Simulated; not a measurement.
# Sc3RhC4, a composed functional: a self-consistent calculation at fixed positions

Program: an electronic-structure code (development build), plane waves with its own PAW datasets. The cell is a known structure type with other elements put in, then strained and with its atoms displaced. It was generated, and needn't be a real material.

## Input

Lengths are in Å, energies in eV and positions fractional. Keys for the starting density, mixing and convergence are left out.

```yaml
crystal:
  lattice:
    - [0.042992, 4.692247, -0.038839]
    - [3.315041, 0.031933, -0.051458]
    - [1.774576, 2.415661, -6.210581]
  atoms:
    - { symbol: Sc, position: [0.494104, 0.995392, 0.004563] }
    - { symbol: Sc, position: [0.193196, 0.182253, 0.615958] }
    - { symbol: Sc, position: [0.80682, 0.815717, 0.380717] }
    - { symbol: Rh, position: [0.992565, 0.491482, 0.009376] }
    - { symbol: C, position: [0.545036, 0.36999, 0.25935] }
    - { symbol: C, position: [0.208233, 0.37115, 0.251286] }
    - { symbol: C, position: [0.461982, 0.626346, 0.74636] }
    - { symbol: C, position: [0.791144, 0.629108, 0.736325] }
kpoints:
  mp_grid: { grid: [3, 4, 2], shift: [0, 0, 0] }
magnetization:
  spin_polarized: false
scf:
  occupations: { method: gaussian, width: 0.0926 }
hamiltonian:
  pseudopotentials: { kind: paw }
  xc:
    exchange: pbe
    correlation: pbe
    exx: [{ coeff: 0.174, omega: 0.526 }, { coeff: 0.088 }]
basis:
  ecutwfc: 420
```

## Result

The hybrid ran on the mesh above. Its free energy and density were then corrected to a 4×6×3 mesh, by adding the change that a PBE run showed between the two meshes.

- Free energy: -13819.5115 eV per cell, -1727.4389 eV per atom (its zero depends on the PAW datasets)
- Valence electrons: 66
- k-points at the start of the run: 14
- Spin: not polarised

Electrons near each atom are the smooth valence density's integral over a sphere (radii in Å: Sc 1.40, Rh 1.40, C 1.06). The spheres may overlap, only waves up to 11 Å⁻¹ are summed, and the values aren't ionic charges.

| Atom | Electrons |
|---|---|
| Sc 1 | 9.84 |
| Sc 2 | 9.72 |
| Sc 3 | 9.80 |
| Rh 4 | 16.55 |
| C 5 | 3.93 |
| C 6 | 3.91 |
| C 7 | 3.97 |
| C 8 | 3.94 |

Long-wave Fourier components of the smooth valence density, as its integral over the cell times exp(-iG·r), in electrons:

| h k l | d, Å | Re | Im |
|---|---|---|---|
| 0 0 1 | 6.163 | 9.98 | -1.34 |
| 1 0 1 | 4.409 | 7.27 | -0.50 |
| 1 0 0 | 4.360 | 6.70 | 0.46 |
| 0 1 1 | 3.225 | -7.35 | 0.00 |
| 0 1 0 | 3.175 | -5.95 | -0.39 |
| 1 0 2 | 3.116 | -3.43 | -1.23 |
| 0 0 2 | 3.081 | 8.93 | -1.82 |
| 1 0 -1 | 3.066 | -3.46 | 0.69 |
| 1 1 1 | 2.730 | 0.27 | -0.39 |
| 1 -1 0 | 2.683 | 0.22 | -0.10 |
| 0 1 2 | 2.619 | -7.40 | 0.34 |
| 0 1 -1 | 2.541 | -7.72 | -0.69 |
| 1 1 2 | 2.529 | -23.0 | 0.30 |
| 1 -1 -1 | 2.474 | -22.4 | -0.44 |

This state isn't known to be the ground state.
